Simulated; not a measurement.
# S4Nb2Sn2, PBE: a self-consistent calculation at fixed positions

Program: an electronic-structure code (development build), plane waves with its own PAW datasets. The cell is strained, with displaced atoms. It was generated, and needn't be a real material.

## Input

Lengths are in Å, energies in eV and positions fractional. Keys for the starting density, mixing and convergence are left out.

```yaml
crystal:
  lattice:
    - [3.2597, -0.004821, -0.005034]
    - [-1.634025, 2.786333, -0.000572]
    - [-0.026303, -0.018635, 17.034241]
  atoms:
    - { symbol: S, position: [0.998937, 0.002888, 0.172218] }
    - { symbol: S, position: [0.96656, 0.96453, 0.662502] }
    - { symbol: S, position: [0.977551, 0.015085, 0.351161] }
    - { symbol: S, position: [0.004831, 0.998872, 0.836521] }
    - { symbol: Nb, position: [0.394907, 0.651456, 0.24685], spin: 1, spin_axis: [0.88116, 0.12045, -0.45722] }
    - { symbol: Nb, position: [0.624158, 0.279955, 0.763543], spin: 1, spin_axis: [0.26759, 0.23736, 0.93384] }
    - { symbol: Sn, position: [0.95528, 0.02982, 0.998201] }
    - { symbol: Sn, position: [0.024706, 0.021678, 0.5026] }
kpoints:
  mp_grid: { grid: [6, 6, 1], shift: [0.0, 0.5, 0.5] }
magnetization:
  noncollinear: true
  spin_orbit: false
scf:
  occupations: { method: fermi_dirac }
hamiltonian:
  pseudopotentials: { kind: paw }
  xc: pbe
basis:
  ecutwfc: 420
```

## Result

- Free energy: -24765.0439 eV per cell, -3095.6305 eV per atom (its zero depends on the PAW datasets)
- Energy extrapolated to zero smearing: -24765.0049 eV per cell
- Valence electrons: 78
- k-points at the start of the run: 18
- Spin: spinor wavefunctions, with every site's spin moment under 0.01 μB

Electrons near each atom are the smooth valence density's integral over a sphere (radii in Å: S 1.32, Nb 1.40, Sn 1.40). The spheres may overlap, only waves up to 11 Å⁻¹ are summed, and the values aren't ionic charges.

| Atom | Electrons |
|---|---|
| S 1 | 5.95 |
| S 2 | 5.43 |
| S 3 | 5.46 |
| S 4 | 5.99 |
| Nb 5 | 11.97 |
| Nb 6 | 12.00 |
| Sn 7 | 12.14 |
| Sn 8 | 12.18 |

Long-wave Fourier components of the smooth valence density, as the integral over the cell of the density times exp(-iG·r), in electrons:

| h k l | d, Å | Re | Im |
|---|---|---|---|
| 0 0 1 | 17.034 | 0.57 | 0.46 |
| 0 0 2 | 8.517 | -7.42 | 2.05 |
| 0 0 3 | 5.678 | -3.49 | 0.85 |
| 0 0 4 | 4.258 | 29.0 | -1.15 |
| 0 0 5 | 3.407 | 6.29 | 0.37 |
| 0 0 6 | 2.839 | 12.7 | 0.17 |
| 1 -1 0 | 2.817 | 20.0 | 4.85 |
| 1 0 0 | 2.809 | 14.6 | 2.28 |
| 0 1 0 | 2.784 | 19.3 | -3.25 |
| 1 -1 -1 | 2.780 | -13.3 | 5.83 |
| 1 -1 1 | 2.778 | 10.6 | 0.00 |
| 1 0 -1 | 2.774 | 7.28 | 2.36 |
| 1 0 1 | 2.770 | -9.11 | 3.79 |
| 0 1 -1 | 2.748 | -10.9 | -3.55 |

This state isn't known to be the ground state.
